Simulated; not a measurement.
# Mn2C2Fe, a composed functional: a self-consistent calculation at fixed positions

Program: an electronic-structure code (development build), plane waves with its own PAW datasets. The cell is a known structure type with other elements put in, at an estimated volume. It was generated, and needn't be a real material.

## Input

Lengths are in Å, energies in eV and positions fractional. Keys for the starting density, mixing and convergence are left out.

```yaml
crystal:
  lattice:
    - [3.24606, 0.0, 0.0]
    - [-1.62303, 2.811172, 0.0]
    - [0.0, 0.0, 5.591451]
  atoms:
    - { symbol: Mn, position: [0.33333, 0.66667, 0.3773], spin: 4.5 }
    - { symbol: Mn, position: [0.66667, 0.33333, 0.6227], spin: -4.5 }
    - { symbol: C, position: [0.33333, 0.66667, 0.7346], spin: 0.0 }
    - { symbol: C, position: [0.66667, 0.33333, 0.2654], spin: 0.0 }
    - { symbol: Fe, position: [0.0, 0.0, 0.0], spin: 4.0 }
kpoints:
  mp_grid: { grid: [6, 6, 3], shift: [0, 0, 0] }
magnetization:
  spin_polarized: true
scf:
  occupations: { method: fermi_dirac }
hamiltonian:
  pseudopotentials: { kind: paw }
  xc:
    exchange: pbe
    correlation: pbe
    exx: { coeff: 0.359, omega: 0.188 }
basis:
  ecutwfc: 420
```

## Result

- Free energy: -12772.1487 eV per cell, -2554.4297 eV per atom (its zero depends on the PAW datasets)
- Energy extrapolated to zero smearing: -12772.1239 eV per cell
- Valence electrons: 54
- k-points at the start of the run: 17
- Spin: collinear
- Total spin moment of the cell: about 3.3 μB

Electrons near each atom are the smooth valence density's integral over a sphere (radii in Å: Mn 1.40, C 1.06, Fe 1.40). The spheres may overlap, only waves up to 11 Å⁻¹ are summed, and the values aren't ionic charges. The spin moments are the program's own, from other spheres that don't overlap.

| Atom | Electrons | Spin moment, μB |
|---|---|---|
| Mn 1 | 15.63 | 3.08 |
| Mn 2 | 15.65 | -3.10 |
| C 3 | 4.03 | 0.16 |
| C 4 | 4.01 | -0.27 |
| Fe 5 | 15.23 | 3.47 |

Long-wave Fourier components of the smooth valence density, as its integral over the cell times exp(-iG·r), in electrons:

| h k l | d, Å | Re | Im |
|---|---|---|---|
| 0 0 1 | 5.591 | -5.48 | 0.04 |
| 0 1 0 | 2.811 | -1.37 | 0.00 |
| 1 0 0 | 2.811 | -1.37 | 0.00 |
| 1 -1 0 | 2.811 | -1.35 | 0.01 |
| 0 0 2 | 2.796 | 7.19 | -0.01 |
| 0 1 1 | 2.512 | 24.7 | 0.00 |
| 0 1 -1 | 2.512 | 9.18 | 0.02 |
| 1 0 1 | 2.512 | 9.18 | -0.02 |
| 1 0 -1 | 2.512 | 24.7 | 0.00 |
| 1 -1 1 | 2.512 | 24.8 | -0.01 |
| 1 -1 -1 | 2.512 | 9.12 | 0.01 |
| 0 1 2 | 1.982 | -3.14 | -0.02 |
| 0 1 -2 | 1.982 | 21.7 | 0.00 |
| 1 0 2 | 1.982 | 21.7 | 0.00 |

This state isn't known to be the ground state.
